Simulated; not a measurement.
# SnSrLi2Se4, LDA: a self-consistent calculation at fixed positions

Program: an electronic-structure code (development build), plane waves with its own PAW datasets. The cell is a known structure type with other elements put in, at an estimated volume. It was generated, and needn't be a real material.

## Input

Lengths are in Å, energies in eV and positions fractional. Keys for the starting density, mixing and convergence are left out.

```yaml
crystal:
  lattice:
    - [-3.457688, 3.457688, 4.111424]
    - [3.457688, -3.457688, 4.111424]
    - [3.457688, 3.457688, -4.111424]
  atoms:
    - { symbol: Sn, position: [0.0, 0.0, 0.0] }
    - { symbol: Sr, position: [0.5, 0.5, 0.0] }
    - { symbol: Li, position: [0.25, 0.75, 0.5] }
    - { symbol: Li, position: [0.75, 0.25, 0.5] }
    - { symbol: Se, position: [0.03526, 0.03526, 0.4132] }
    - { symbol: Se, position: [0.96474, 0.37794, 0.0] }
    - { symbol: Se, position: [0.62206, 0.62206, 0.5868] }
    - { symbol: Se, position: [0.37794, 0.96474, 0.0] }
kpoints:
  mp_grid: { grid: [4, 4, 4], shift: [0.5, 0.5, 0.5] }
magnetization:
  spin_polarized: false
scf:
  occupations: { method: fermi_dirac, width: 0.0268 }
  lower_state_search: "off"
hamiltonian:
  pseudopotentials: { kind: paw }
  xc: lda
basis:
  ecutwfc: 420
```

## Result

- Free energy: -31269.3245 eV per cell, -3908.6656 eV per atom (its zero depends on the PAW datasets)
- Energy extrapolated to zero smearing: -31269.3245 eV per cell
- Valence electrons: 94
- k-points at the start of the run: 11
- Spin: not polarised

Electrons near each atom are the smooth valence density's integral over a sphere (radii in Å: Sn 1.40, Sr 1.40, Li 1.40, Se 1.40). The spheres may overlap, only waves up to 11 Å⁻¹ are summed, and the values aren't ionic charges.

| Atom | Electrons |
|---|---|
| Sn 1 | 12.50 |
| Sr 2 | 7.96 |
| Li 3 | 2.77 |
| Li 4 | 2.77 |
| Se 5 | 15.11 |
| Se 6 | 15.11 |
| Se 7 | 15.11 |
| Se 8 | 15.11 |

Long-wave Fourier components of the smooth valence density, as its integral over the cell times exp(-iG·r), in electrons:

| h k l | d, Å | Re | Im |
|---|---|---|---|
| 0 1 0 | 5.293 | 11.1 | 0.00 |
| 0 1 -1 | 5.293 | 11.1 | 0.00 |
| 1 0 0 | 5.293 | 11.1 | 0.00 |
| 1 0 -1 | 5.293 | 11.1 | 0.00 |
| 1 -1 0 | 4.890 | 17.3 | 0.00 |
| 0 0 1 | 4.890 | 17.3 | 0.00 |
| 1 1 -1 | 4.111 | -16.4 | 0.00 |
| 1 -1 -1 | 3.458 | -22.4 | 0.00 |
| 1 -1 1 | 3.458 | -22.4 | 0.00 |
| 2 0 -1 | 3.147 | 15.3 | 35.0 |
| 0 2 -1 | 3.147 | 15.3 | 35.0 |
| 1 1 -2 | 3.147 | 15.3 | -35.0 |
| 1 1 0 | 3.147 | 15.3 | -35.0 |
| 0 1 1 | 2.895 | -1.22 | -18.9 |

This state isn't known to be the ground state.
